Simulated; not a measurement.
# Tm4Si4Al2, PBE: a self-consistent calculation at fixed positions

Program: an electronic-structure code (development build), plane waves with its own PAW datasets. The cell matches entry 1526752 of the Crystallography Open Database, at 0.984 times its volume per atom.

## Input

Lengths are in Å, energies in eV and positions fractional. Keys for the starting density, mixing and convergence are left out.

```yaml
crystal:
  lattice:
    - [0.0, 0.0, 3.96321731]
    - [-8.40989937, 5.70707271, 0.0]
    - [4.20494969, 2.85353636, -1.98160865]
  atoms:
    - { symbol: Tm, position: [0.356435, 0.143565, 0.71287] }
    - { symbol: Tm, position: [0.856435, 0.643565, 0.71287] }
    - { symbol: Tm, position: [0.143565, 0.356435, 0.28713] }
    - { symbol: Tm, position: [0.643565, 0.856435, 0.28713] }
    - { symbol: Si, position: [0.14495, 0.64495, 0.2899] }
    - { symbol: Si, position: [0.64495, 0.14495, 0.2899] }
    - { symbol: Si, position: [0.35505, 0.85505, 0.7101] }
    - { symbol: Si, position: [0.85505, 0.35505, 0.7101] }
    - { symbol: Al, position: [0.0, 0.0, 0.0] }
    - { symbol: Al, position: [0.5, 0.5, 0.0] }
kpoints:
  mp_grid: { grid: [5, 2, 4], shift: [0.0, 0.0, 0.0] }
magnetization:
  spin_polarized: true
scf:
  occupations: { method: fermi_dirac, width: 0.1069 }
hamiltonian:
  pseudopotentials: { kind: paw }
  xc: pbe
basis:
  ecutwfc: 420
```

## Result

- Free energy: -55270.2840 eV per cell, -5527.0284 eV per atom (its zero depends on the PAW datasets)
- Energy extrapolated to zero smearing: -55269.7756 eV per cell
- Valence electrons: 114
- k-points at the start of the run: 22
- Spin: collinear
- Total spin moment of the cell: about 5.8 μB

Electrons near each atom are the smooth valence density's integral over a sphere (radii in Å: Tm 1.40, Si 1.40, Al 1.40). The spheres may overlap, only waves up to 11 Å⁻¹ are summed, and the values aren't ionic charges. The spin moments are the program's own, from other spheres that don't overlap.

| Atom | Electrons | Spin moment, μB |
|---|---|---|
| Tm 1 | 20.94 | 1.46 |
| Tm 2 | 20.94 | 1.46 |
| Tm 3 | 20.94 | 1.46 |
| Tm 4 | 20.94 | 1.46 |
| Si 5 | 3.54 | 0.00 |
| Si 6 | 3.54 | 0.00 |
| Si 7 | 3.54 | 0.00 |
| Si 8 | 3.54 | 0.00 |
| Al 9 | 2.23 | -0.01 |
| Al 10 | 2.23 | -0.01 |

Long-wave Fourier components of the smooth valence density, as its integral over the cell times exp(-iG·r), in electrons:

| h k l | d, Å | Re | Im |
|---|---|---|---|
| 0 0 1 | 4.722 | -17.1 | 0.00 |
| 0 2 0 | 4.722 | -17.1 | 0.00 |
| 0 2 -1 | 4.205 | -54.8 | 0.00 |
| 1 1 -1 | 3.585 | 11.1 | 0.00 |
| 1 -1 0 | 3.585 | 11.1 | 0.00 |
| 1 -1 -1 | 3.255 | -63.0 | 0.00 |
| 1 1 0 | 3.255 | -63.0 | 0.00 |
| 0 2 1 | 2.853 | 58.3 | 0.00 |
| 1 1 -2 | 2.574 | 51.8 | 0.00 |
| 1 -1 1 | 2.574 | 51.8 | 0.00 |
| 1 3 -1 | 2.574 | 51.9 | 0.00 |
| 1 -3 0 | 2.574 | 51.8 | 0.00 |
| 0 2 -2 | 2.516 | 35.8 | 0.00 |
| 0 4 -1 | 2.516 | 35.8 | 0.00 |

This state isn't known to be the ground state. An open f shell has many self-consistent states, and a run often ends in a higher one.
